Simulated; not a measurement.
# IrN6C6H3, r2SCAN: a self-consistent calculation at fixed positions

Program: an electronic-structure code (development build), plane waves with its own PAW datasets. The cell is a slab in vacuum. It was generated, and needn't be a real material.

## Input

Lengths are in Å, energies in eV and positions fractional. Keys for the starting density, mixing and convergence are left out.

```yaml
crystal:
  lattice:
    - [5.806479, 0.0, 0.0]
    - [0.074586, 6.574787, 0.0]
    - [0.0, 0.0, 21.41818599]
  atoms:
    - { symbol: Ir, position: [0.997158, 0.943508, 0.39788234] }
    - { symbol: "N", position: [0.320243, 0.321726, 0.39888642] }
    - { symbol: "N", position: [0.331075, 0.760254, 0.49871824] }
    - { symbol: "N", position: [0.33235, 0.268832, 0.56535844] }
    - { symbol: "N", position: [0.695637, 0.643775, 0.56459428] }
    - { symbol: "N", position: [0.676031, 0.572168, 0.3982622] }
    - { symbol: "N", position: [0.682821, 0.135927, 0.49813549] }
    - { symbol: C, position: [0.19469, 0.178315, 0.39749507] }
    - { symbol: C, position: [0.195102, 0.829449, 0.46186869] }
    - { symbol: C, position: [0.205219, 0.340737, 0.60236424] }
    - { symbol: C, position: [0.823481, 0.584677, 0.60314099] }
    - { symbol: C, position: [0.801744, 0.704507, 0.39685901] }
    - { symbol: C, position: [0.806517, 0.068744, 0.46172282] }
    - { symbol: H, position: [0.498175, 0.445453, 0.40131664] }
    - { symbol: H, position: [0.507672, 0.694113, 0.532463] }
    - { symbol: H, position: [0.509714, 0.197699, 0.53141228] }
kpoints:
  mp_grid: { grid: [3, 3, 1], shift: [0.0, 0.5, 0.0] }
magnetization:
  spin_polarized: false
scf:
  occupations: { method: gaussian, width: 0.1093 }
  lower_state_search: "off"
hamiltonian:
  pseudopotentials: { kind: paw }
  xc: r2scan
efield:
  axis: 3
  dipole_correction: true
basis:
  ecutwfc: 500
```

## Result

- Free energy: -15803.6900 eV per cell, -987.7306 eV per atom (its zero depends on the PAW datasets)
- Energy extrapolated to zero smearing: -15803.6559 eV per cell
- Valence electrons: 74
- k-points at the start of the run: 5
- Spin: not polarised

Electrons near each atom are the smooth valence density's integral over a sphere (radii in Å: Ir 1.40, N 1.02, C 1.06, H 0.66). The spheres may overlap, only waves up to 11 Å⁻¹ are summed, and the values aren't ionic charges.

| Atom | Electrons |
|---|---|
| Ir 1 | 16.64 |
| N 2 | 5.28 |
| N 3 | 5.25 |
| N 4 | 5.34 |
| N 5 | 5.35 |
| N 6 | 5.42 |
| N 7 | 5.41 |
| C 8 | 4.60 |
| C 9 | 4.54 |
| C 10 | 4.31 |
| C 11 | 4.33 |
| C 12 | 4.82 |
| C 13 | 4.77 |
| H 14 | 0.62 |
| H 15 | 0.63 |
| H 16 | 0.64 |

Long-wave Fourier components of the smooth valence density, as its integral over the cell times exp(-iG·r), in electrons:

| h k l | d, Å | Re | Im |
|---|---|---|---|
| 0 0 1 | 21.418 | -63.5 | -14.0 |
| 0 0 2 | 10.709 | 36.7 | 21.4 |
| 0 0 3 | 7.139 | -5.45 | -19.1 |
| 0 1 0 | 6.575 | 7.17 | 3.49 |
| 0 1 1 | 6.285 | -3.56 | -13.0 |
| 0 1 -1 | 6.285 | -10.0 | 6.75 |
| 1 0 0 | 5.806 | 7.35 | 0.57 |
| 1 0 1 | 5.604 | -4.51 | -8.30 |
| 1 0 -1 | 5.604 | -4.85 | 7.25 |
| 0 1 2 | 5.603 | 0.58 | 18.2 |
| 0 1 -2 | 5.603 | 10.9 | -13.8 |
| 0 0 4 | 5.354 | -17.9 | 8.95 |
| 1 0 2 | 5.104 | -2.16 | 13.1 |
| 1 0 -2 | 5.104 | -1.71 | -12.3 |

This state isn't known to be the ground state.
